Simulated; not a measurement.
# Tm2O6Li2, PBE: a self-consistent calculation at fixed positions

Program: an electronic-structure code (development build), plane waves with its own PAW datasets. The cell is a known structure type with other elements put in, then strained and with its atoms displaced. It was generated, and needn't be a real material.

## Input

Lengths are in Å, energies in eV and positions fractional. Keys for the starting density, mixing and convergence are left out.

```yaml
crystal:
  lattice:
    - [5.320812, -0.116646, 0.037929]
    - [-2.761424, 4.894117, -0.047228]
    - [-2.660268, 1.641163, 4.902295]
  atoms:
    - { symbol: Tm, position: [0.003489, 0.003064, 0.009917] }
    - { symbol: Tm, position: [0.490551, 0.488221, 0.506203] }
    - { symbol: O, position: [0.123377, 0.284344, 0.211467] }
    - { symbol: O, position: [0.741611, 0.644364, 0.212624] }
    - { symbol: O, position: [0.361202, 0.882336, 0.209826] }
    - { symbol: O, position: [0.222913, 0.370661, 0.720387] }
    - { symbol: O, position: [0.864551, 0.77012, 0.71359] }
    - { symbol: O, position: [0.625747, 0.129204, 0.728574] }
    - { symbol: Li, position: [0.30023, 0.733738, 0.847306] }
    - { symbol: Li, position: [0.78658, 0.223683, 0.336031] }
kpoints:
  mp_grid: { grid: [4, 4, 4], shift: [0.5, 0.0, 0.5] }
magnetization:
  spin_polarized: false
scf:
  occupations: { method: fermi_dirac }
  lower_state_search: "off"
hamiltonian:
  pseudopotentials: { kind: paw }
  xc: pbe
basis:
  ecutwfc: 420
```

## Result

- Free energy: -29639.0561 eV per cell, -2963.9056 eV per atom (its zero depends on the PAW datasets)
- Energy extrapolated to zero smearing: -29638.7170 eV per cell
- Valence electrons: 88
- k-points at the start of the run: 32
- Spin: not polarised

Electrons near each atom are the smooth valence density's integral over a sphere (radii in Å: Tm 1.40, O 0.95, Li 1.40). The spheres may overlap, only waves up to 11 Å⁻¹ are summed, and the values aren't ionic charges.

| Atom | Electrons |
|---|---|
| Tm 1 | 21.56 |
| Tm 2 | 21.38 |
| O 3 | 5.60 |
| O 4 | 5.60 |
| O 5 | 5.56 |
| O 6 | 5.61 |
| O 7 | 5.53 |
| O 8 | 5.57 |
| Li 9 | 2.81 |
| Li 10 | 2.79 |

Long-wave Fourier components of the smooth valence density, as its integral over the cell times exp(-iG·r), in electrons:

| h k l | d, Å | Re | Im |
|---|---|---|---|
| 0 0 1 | 4.930 | 1.10 | -0.34 |
| 0 1 0 | 4.609 | 0.39 | -1.61 |
| 1 -1 -1 | 4.495 | -0.21 | 0.46 |
| 1 0 0 | 4.380 | 0.62 | -1.41 |
| 1 -1 0 | 4.026 | 36.1 | 3.25 |
| 0 1 1 | 4.024 | 36.9 | 2.77 |
| 1 0 -1 | 3.881 | 35.6 | -0.30 |
| 0 1 -1 | 2.953 | 29.4 | 4.39 |
| 1 -1 -2 | 2.892 | 29.7 | 5.77 |
| 1 0 1 | 2.885 | 28.4 | -4.27 |
| 1 -2 -1 | 2.809 | 22.5 | 0.20 |
| 1 1 0 | 2.704 | 20.1 | 1.26 |
| 2 -1 -1 | 2.658 | 21.1 | 1.55 |
| 1 -1 1 | 2.530 | -0.81 | 0.21 |

This state isn't known to be the ground state.
